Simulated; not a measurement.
# Sb4Sr4Li4, PBE: a self-consistent calculation at fixed positions

Program: an electronic-structure code (development build), plane waves with its own PAW datasets. The cell is a known structure type with other elements put in, at an estimated volume. It was generated, and needn't be a real material.

## Input

Lengths are in Å, energies in eV and positions fractional. Keys for the starting density, mixing and convergence are left out.

```yaml
crystal:
  lattice:
    - [7.963057, 0.0, 0.0]
    - [0.0, 4.70318, 0.0]
    - [0.0, 0.0, 8.373927]
  atoms:
    - { symbol: Sb, position: [0.27496, 0.25, 0.40622] }
    - { symbol: Sb, position: [0.22504, 0.75, 0.90622] }
    - { symbol: Sb, position: [0.77496, 0.25, 0.09378] }
    - { symbol: Sb, position: [0.72504, 0.75, 0.59378] }
    - { symbol: Sr, position: [0.00642, 0.25, 0.70636] }
    - { symbol: Sr, position: [0.49358, 0.75, 0.20636] }
    - { symbol: Sr, position: [0.50642, 0.25, 0.79364] }
    - { symbol: Sr, position: [0.99358, 0.75, 0.29364] }
    - { symbol: Li, position: [0.157, 0.25, 0.074] }
    - { symbol: Li, position: [0.343, 0.75, 0.574] }
    - { symbol: Li, position: [0.657, 0.25, 0.426] }
    - { symbol: Li, position: [0.843, 0.75, 0.926] }
kpoints:
  mp_grid: { grid: [3, 4, 2], shift: [0.5, 0.0, 0.0] }
magnetization:
  spin_polarized: false
scf:
  occupations: { method: fermi_dirac }
  lower_state_search: "off"
hamiltonian:
  pseudopotentials: { kind: paw }
  xc: pbe
basis:
  ecutwfc: 420
```

## Result

- Free energy: -40945.0285 eV per cell, -3412.0857 eV per atom (its zero depends on the PAW datasets)
- Energy extrapolated to zero smearing: -40945.0270 eV per cell
- Valence electrons: 112
- k-points at the start of the run: 12
- Spin: not polarised

Electrons near each atom are the smooth valence density's integral over a sphere (radii in Å: Sb 1.40, Sr 1.40, Li 1.40). The spheres may overlap, only waves up to 11 Å⁻¹ are summed, and the values aren't ionic charges.

| Atom | Electrons |
|---|---|
| Sb 1 | 13.25 |
| Sb 2 | 13.25 |
| Sb 3 | 13.25 |
| Sb 4 | 13.25 |
| Sr 5 | 8.05 |
| Sr 6 | 8.05 |
| Sr 7 | 8.05 |
| Sr 8 | 8.05 |
| Li 9 | 2.71 |
| Li 10 | 2.71 |
| Li 11 | 2.71 |
| Li 12 | 2.71 |

Long-wave Fourier components of the smooth valence density, as the integral over the cell of the density times exp(-iG·r), in electrons:

| h k l | d, Å | Re | Im |
|---|---|---|---|
| 1 0 1 | 5.771 | 3.30 | 0.00 |
| 1 0 -1 | 5.771 | 3.30 | 0.00 |
| 0 0 2 | 4.187 | 0.88 | 0.00 |
| 0 1 1 | 4.101 | -4.73 | 0.00 |
| 0 1 -1 | 4.101 | 4.73 | 0.00 |
| 2 0 0 | 3.982 | -20.9 | 0.00 |
| 1 0 2 | 3.706 | 32.3 | 0.00 |
| 1 0 -2 | 3.706 | -32.3 | 0.00 |
| 1 1 1 | 3.646 | 28.2 | 0.00 |
| 1 1 -1 | 3.646 | 28.2 | 0.00 |
| 1 -1 1 | 3.646 | -28.2 | 0.00 |
| 1 -1 -1 | 3.646 | -28.2 | 0.00 |
| 2 0 1 | 3.596 | 5.45 | 0.00 |
| 2 0 -1 | 3.596 | -5.45 | 0.00 |

This state isn't known to be the ground state.
